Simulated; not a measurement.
# S8Lu3Cd2, r2SCAN: a self-consistent calculation at fixed positions

Program: an electronic-structure code (development build), plane waves with its own PAW datasets. The cell is a crystal's, with a point defect. It was generated, and needn't be a real material.

## Input

Lengths are in Å, energies in eV and positions fractional. Keys for the starting density, mixing and convergence are left out.

```yaml
crystal:
  lattice:
    - [0.018441, 5.354492, 5.460997]
    - [5.387273, -0.012197, 5.491635]
    - [5.385299, 5.383155, -0.010223]
  atoms:
    - { symbol: S, position: [0.383015, 0.369538, 0.386576] }
    - { symbol: S, position: [0.401505, 0.87291, 0.857231] }
    - { symbol: S, position: [0.370895, 0.384713, 0.86808] }
    - { symbol: S, position: [0.878327, 0.389869, 0.855256] }
    - { symbol: S, position: [0.871876, 0.388338, 0.362505] }
    - { symbol: S, position: [0.876397, 0.851987, 0.894828] }
    - { symbol: S, position: [0.375071, 0.884041, 0.369765] }
    - { symbol: S, position: [0.865109, 0.897961, 0.387731] }
    - { symbol: Lu, position: [0.130264, 0.618583, 0.631357] }
    - { symbol: Lu, position: [0.632096, 0.622886, 0.138796] }
    - { symbol: Lu, position: [0.624133, 0.115691, 0.622438] }
    - { symbol: Cd, position: [0.018651, 0.996674, 0.995012] }
    - { symbol: Cd, position: [0.255409, 0.235874, 0.250686] }
kpoints:
  mp_grid: { grid: [3, 3, 3], shift: [0.5, 0.5, 0.0] }
magnetization:
  spin_polarized: false
scf:
  occupations: { method: fermi_dirac }
  lower_state_search: "off"
hamiltonian:
  pseudopotentials: { kind: paw }
  xc: r2scan
basis:
  ecutwfc: 500
```

## Result

- Free energy: -68029.5653 eV per cell, -5233.0435 eV per atom (its zero depends on the PAW datasets)
- Energy extrapolated to zero smearing: -68029.3916 eV per cell
- Valence electrons: 163
- k-points at the start of the run: 14
- Spin: not polarised

Electrons near each atom are the smooth valence density's integral over a sphere (radii in Å: S 1.32, Lu 1.40, Cd 1.40). The spheres may overlap, only waves up to 11 Å⁻¹ are summed, and the values aren't ionic charges.

| Atom | Electrons |
|---|---|
| S 1 | 5.48 |
| S 2 | 5.34 |
| S 3 | 5.33 |
| S 4 | 5.27 |
| S 5 | 5.35 |
| S 6 | 5.46 |
| S 7 | 5.43 |
| S 8 | 5.37 |
| Lu 9 | 22.88 |
| Lu 10 | 22.90 |
| Lu 11 | 22.96 |
| Cd 12 | 18.87 |
| Cd 13 | 19.06 |

Long-wave Fourier components of the smooth valence density, as its integral over the cell times exp(-iG·r), in electrons:

| h k l | d, Å | Re | Im |
|---|---|---|---|
| 0 1 0 | 6.264 | 3.11 | -1.03 |
| 0 0 1 | 6.262 | 0.21 | -1.80 |
| 1 1 1 | 6.246 | -32.5 | -30.4 |
| 1 0 0 | 6.218 | 0.63 | -3.13 |
| 1 1 0 | 5.481 | -4.18 | 19.0 |
| 0 1 1 | 5.377 | -1.57 | 21.0 |
| 1 0 1 | 5.375 | 5.88 | 20.4 |
| 0 1 -1 | 3.852 | 11.2 | 2.27 |
| 1 2 1 | 3.846 | 49.7 | -4.57 |
| 1 0 -1 | 3.831 | 11.3 | -3.27 |
| 2 1 1 | 3.823 | 49.3 | -1.96 |
| 1 1 2 | 3.807 | 50.0 | 7.44 |
| 1 -1 0 | 3.796 | 11.0 | -2.66 |
| 1 2 0 | 3.303 | 24.3 | 26.2 |

This state isn't known to be the ground state.
